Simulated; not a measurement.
# BYbRh3, PBE: a self-consistent calculation at fixed positions

Program: an electronic-structure code (development build), plane waves with its own PAW datasets. The cell is a known structure type with other elements put in, then strained and with its atoms displaced. It was generated, and needn't be a real material.

## Input

Lengths are in Å, energies in eV and positions fractional. Keys for the starting density, mixing and convergence are left out.

```yaml
crystal:
  lattice:
    - [4.131833, -0.036588, -0.034348]
    - [-0.036588, 4.114196, -0.043088]
    - [-0.034348, -0.043088, 4.069329]
  atoms:
    - { symbol: B, position: [0.503165, 0.511617, 0.487194] }
    - { symbol: Yb, position: [0.997069, 0.994231, 0.994926] }
    - { symbol: Rh, position: [0.999064, 0.505139, 0.503633] }
    - { symbol: Rh, position: [0.507064, 0.006796, 0.495793] }
    - { symbol: Rh, position: [0.494711, 0.49599, 0.002154] }
kpoints:
  mp_grid: { grid: [4, 5, 5], shift: [0.0, 0.5, 0.5] }
magnetization:
  spin_polarized: false
scf:
  occupations: { method: gaussian, width: 0.0197 }
  lower_state_search: "off"
hamiltonian:
  pseudopotentials: { kind: paw }
  xc: pbe
basis:
  ecutwfc: 420
```

## Result

- Free energy: -33162.1919 eV per cell, -6632.4384 eV per atom (its zero depends on the PAW datasets)
- Energy extrapolated to zero smearing: -33162.1905 eV per cell
- Valence electrons: 78
- k-points at the start of the run: 51
- Spin: not polarised

Electrons near each atom are the smooth valence density's integral over a sphere (radii in Å: B 1.15, Yb 1.40, Rh 1.40). The spheres may overlap, only waves up to 11 Å⁻¹ are summed, and the values aren't ionic charges.

| Atom | Electrons |
|---|---|
| B 1 | 3.66 |
| Yb 2 | 22.26 |
| Rh 3 | 16.56 |
| Rh 4 | 16.57 |
| Rh 5 | 16.61 |

Long-wave Fourier components of the smooth valence density, as the integral over the cell of the density times exp(-iG·r), in electrons:

| h k l | d, Å | Re | Im |
|---|---|---|---|
| 1 0 0 | 4.131 | 4.09 | 0.62 |
| 0 1 0 | 4.113 | 4.07 | 0.38 |
| 0 0 1 | 4.068 | 4.09 | 0.22 |
| 1 -1 0 | 2.941 | 7.00 | -0.52 |
| 0 1 -1 | 2.924 | 6.99 | 0.07 |
| 1 0 -1 | 2.924 | 6.96 | -1.90 |
| 1 1 0 | 2.889 | 6.93 | 2.53 |
| 1 0 1 | 2.874 | 6.89 | 0.68 |
| 0 1 1 | 2.862 | 6.85 | 0.59 |
| 1 -1 1 | 2.387 | 38.5 | 0.36 |
| 1 1 -1 | 2.386 | 38.4 | 0.11 |
| 1 -1 -1 | 2.380 | 38.3 | -0.19 |
| 1 1 1 | 2.326 | 37.3 | 0.65 |
| 2 0 0 | 2.065 | 33.7 | 0.35 |

This state isn't known to be the ground state.
